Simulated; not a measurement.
# Ru4Tb2Ge4, PBE: a self-consistent calculation at fixed positions

Program: an electronic-structure code (development build), plane waves with its own PAW datasets. The cell matches entry 1538031 of the Crystallography Open Database, at 0.990 times its volume per atom.

## Input

Lengths are in Å, energies in eV and positions fractional. Keys for the starting density, mixing and convergence are left out.

```yaml
crystal:
  lattice:
    - [0.0, 4.2072213, 0.0]
    - [2.10361065, -2.10361065, 4.92337588]
    - [-4.2072213, 0.0, 9.84675176]
  atoms:
    - { symbol: Ru, position: [0.125, 0.25, 0.625], spin: 2.0 }
    - { symbol: Ru, position: [0.625, 0.25, 0.125], spin: -2.0 }
    - { symbol: Ru, position: [0.375, 0.75, 0.875], spin: 2.0 }
    - { symbol: Ru, position: [0.875, 0.75, 0.375], spin: -2.0 }
    - { symbol: Tb, position: [0.0, 0.0, 0.0], spin: 6.0 }
    - { symbol: Tb, position: [0.5, 0.0, 0.5], spin: -6.0 }
    - { symbol: Ge, position: [0.1845, 0.369, 0.1845] }
    - { symbol: Ge, position: [0.6845, 0.369, 0.6845] }
    - { symbol: Ge, position: [0.3155, 0.631, 0.3155] }
    - { symbol: Ge, position: [0.8155, 0.631, 0.8155] }
kpoints:
  mp_grid: { grid: [5, 5, 3], shift: [0.0, 0.0, 0.5] }
magnetization:
  spin_polarized: true
scf:
  occupations: { method: gaussian, width: 0.018 }
hamiltonian:
  pseudopotentials: { kind: paw }
  xc: pbe
basis:
  ecutwfc: 420
```

## Result

- Free energy: -60588.2101 eV per cell, -6058.8210 eV per atom (its zero depends on the PAW datasets)
- Energy extrapolated to zero smearing: -60588.2098 eV per cell
- Valence electrons: 158
- k-points at the start of the run: 24
- Spin: collinear
- Total spin moment of the cell: about 0.0 μB

Electrons near each atom are the smooth valence density's integral over a sphere (radii in Å: Ru 1.40, Tb 1.40, Ge 1.40). The spheres may overlap, only waves up to 11 Å⁻¹ are summed, and the values aren't ionic charges. The spin moments are the program's own, from other spheres that don't overlap.

| Atom | Electrons | Spin moment, μB |
|---|---|---|
| Ru 1 | 15.47 | 0.01 |
| Ru 2 | 15.47 | -0.01 |
| Ru 3 | 15.47 | -0.01 |
| Ru 4 | 15.47 | 0.01 |
| Tb 5 | 16.66 | 5.88 |
| Tb 6 | 16.66 | -5.88 |
| Ge 7 | 13.61 | 0.00 |
| Ge 8 | 13.61 | 0.00 |
| Ge 9 | 13.61 | 0.00 |
| Ge 10 | 13.61 | 0.00 |

Long-wave Fourier components of the smooth valence density, as its integral over the cell times exp(-iG·r), in electrons:

| h k l | d, Å | Re | Im |
|---|---|---|---|
| 0 1 2 | 4.923 | -25.8 | 0.00 |
| 0 0 2 | 3.869 | -2.59 | 0.00 |
| 0 1 0 | 3.869 | -2.59 | 0.00 |
| 1 0 1 | 3.869 | -2.60 | 0.00 |
| 1 -1 -1 | 3.869 | -2.60 | 0.00 |
| 1 0 -1 | 2.975 | 22.9 | 0.00 |
| 1 -1 1 | 2.975 | 22.9 | 0.00 |
| 0 1 4 | 2.588 | 47.9 | 0.00 |
| 0 2 2 | 2.588 | 47.9 | 0.00 |
| 1 1 3 | 2.588 | 47.9 | 0.00 |
| 1 -2 -3 | 2.588 | 47.9 | 0.00 |
| 1 0 3 | 2.546 | 49.9 | 0.00 |
| 1 1 1 | 2.546 | 49.9 | 0.00 |
| 1 -2 -1 | 2.546 | 49.9 | 0.00 |

This state isn't known to be the ground state. An open f shell has many self-consistent states, and a run often ends in a higher one.
